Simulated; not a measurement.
# O, a composed functional: a self-consistent calculation at fixed positions

Program: an electronic-structure code (development build), plane waves with its own PAW datasets. The system is an isolated atom, molecule or cluster in a periodic box.

## Input

Lengths are in Å, energies in eV and positions fractional. Keys for the starting density, mixing and convergence are left out.

```yaml
crystal:
  lattice:
    - [8.320294, 0.0, 0.0]
    - [0.0, 7.91276, 0.0]
    - [0.0, 0.0, 8.170981]
  atoms:
    - { symbol: O, position: [0.5, 0.5, 0.5], spin: 2.0 }
kpoints:
  mp_grid: { grid: [1, 1, 1], shift: [0.0, 0.0, 0.0] }
magnetization:
  spin_polarized: true
scf:
  occupations: { method: gaussian, width: 0.175 }
hamiltonian:
  pseudopotentials: { kind: paw }
  xc: { exchange: r2scan, correlation: pbe }
basis:
  ecutwfc: 500
```

## Result

- Free energy: -563.0918 eV per cell, -563.0918 eV per atom (its zero depends on the PAW datasets)
- Energy extrapolated to zero smearing: -563.0918 eV per cell
- Valence electrons: 6
- k-points at the start of the run: 1 (the crystal's symmetry wasn't imposed)
- Spin: collinear
- Total spin moment of the cell: about 2.0 μB

Electrons near each atom are the smooth valence density's integral over a sphere (radii in Å: O 0.95). The spheres may overlap, only waves up to 11 Å⁻¹ are summed, and the values aren't ionic charges. The spin moments are the program's own, from other spheres that don't overlap.

| Atom | Electrons | Spin moment, μB |
|---|---|---|
| O 1 | 5.05 | 2.00 |

Long-wave Fourier components of the smooth valence density, as its integral over the cell times exp(-iG·r), in electrons:

| h k l | d, Å | Re | Im |
|---|---|---|---|
| 1 0 0 | 8.320 | -5.72 | 0.00 |
| 0 0 1 | 8.171 | -5.71 | 0.00 |
| 0 1 0 | 7.913 | -5.67 | 0.00 |
| 1 0 1 | 5.830 | 5.41 | 0.00 |
| 1 0 -1 | 5.830 | 5.48 | 0.00 |
| 1 1 0 | 5.734 | 5.46 | 0.00 |
| 1 -1 0 | 5.734 | 5.36 | 0.00 |
| 0 1 1 | 5.684 | 5.45 | 0.00 |
| 0 1 -1 | 5.684 | 5.35 | 0.00 |
| 1 1 1 | 4.694 | -5.22 | 0.00 |
| 1 1 -1 | 4.694 | -5.19 | 0.00 |
| 1 -1 1 | 4.694 | -5.03 | 0.00 |
| 1 -1 -1 | 4.694 | -5.19 | 0.00 |
| 2 0 0 | 4.160 | 4.97 | 0.00 |

This state isn't known to be the ground state.
